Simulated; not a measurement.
# NbAgCs2Cl6, PBE: a self-consistent calculation at fixed positions

Program: an electronic-structure code (development build), plane waves with its own PAW datasets. The cell is a known structure type with other elements put in, at an estimated volume. It was generated, and needn't be a real material.

## Input

Lengths are in Å, energies in eV and positions fractional. Keys for the starting density, mixing and convergence are left out.

```yaml
crystal:
  lattice:
    - [0.0, 5.23902365, 5.23902365]
    - [5.23902365, 0.0, 5.23902365]
    - [5.23902365, 5.23902365, 0.0]
  atoms:
    - { symbol: Nb, position: [0.0, 0.0, 0.0], spin: 2.0 }
    - { symbol: Ag, position: [0.5, 0.5, 0.5] }
    - { symbol: Cs, position: [0.25, 0.25, 0.25] }
    - { symbol: Cs, position: [0.75, 0.75, 0.75] }
    - { symbol: Cl, position: [0.762453482, 0.237546518, 0.237546518] }
    - { symbol: Cl, position: [0.237546518, 0.762453482, 0.762453482] }
    - { symbol: Cl, position: [0.237546518, 0.762453482, 0.237546518] }
    - { symbol: Cl, position: [0.762453482, 0.237546518, 0.762453482] }
    - { symbol: Cl, position: [0.237546518, 0.237546518, 0.762453482] }
    - { symbol: Cl, position: [0.762453482, 0.762453482, 0.237546518] }
kpoints:
  mp_grid: { grid: [3, 3, 3], shift: [0.0, 0.0, 0.0] }
magnetization:
  spin_polarized: true
scf:
  occupations: { method: gaussian, width: 0.0107 }
hamiltonian:
  pseudopotentials: { kind: paw }
  xc: pbe
basis:
  ecutwfc: 420
```

## Result

- Free energy: -29975.1625 eV per cell, -2997.5162 eV per atom (its zero depends on the PAW datasets)
- Energy extrapolated to zero smearing: -29975.1619 eV per cell
- Valence electrons: 92
- k-points at the start of the run: 4
- Spin: collinear
- Total spin moment of the cell: about 2.0 μB

Electrons near each atom are the smooth valence density's integral over a sphere (radii in Å: Nb 1.40, Ag 1.40, Cs 1.40, Cl 1.28). The spheres may overlap, only waves up to 11 Å⁻¹ are summed, and the values aren't ionic charges. The spin moments are the program's own, from other spheres that don't overlap.

| Atom | Electrons | Spin moment, μB |
|---|---|---|
| Nb 1 | 11.25 | 1.22 |
| Ag 2 | 17.84 | 0.00 |
| Cs 3 | 6.68 | 0.00 |
| Cs 4 | 6.68 | 0.00 |
| Cl 5 | 6.25 | 0.01 |
| Cl 6 | 6.25 | 0.01 |
| Cl 7 | 6.25 | 0.01 |
| Cl 8 | 6.25 | 0.01 |
| Cl 9 | 6.25 | 0.01 |
| Cl 10 | 6.25 | 0.01 |

Long-wave Fourier components of the smooth valence density, as its integral over the cell times exp(-iG·r), in electrons:

| h k l | d, Å | Re | Im |
|---|---|---|---|
| 0 0 1 | 6.050 | -3.42 | 0.00 |
| 0 1 0 | 6.050 | -3.42 | 0.00 |
| 1 0 0 | 6.050 | -3.42 | 0.00 |
| 1 1 1 | 6.050 | -3.42 | 0.00 |
| 0 1 1 | 5.239 | 25.8 | 0.00 |
| 1 0 1 | 5.239 | 25.8 | 0.00 |
| 1 1 0 | 5.239 | 25.8 | 0.00 |
| 0 1 -1 | 3.704 | 22.1 | 0.00 |
| 1 0 -1 | 3.704 | 22.1 | 0.00 |
| 1 1 2 | 3.704 | 22.1 | 0.00 |
| 1 2 1 | 3.704 | 22.1 | 0.00 |
| 1 -1 0 | 3.704 | 22.1 | 0.00 |
| 2 1 1 | 3.704 | 22.1 | 0.00 |
| 1 1 -1 | 3.159 | -6.60 | 0.00 |

This state isn't known to be the ground state.
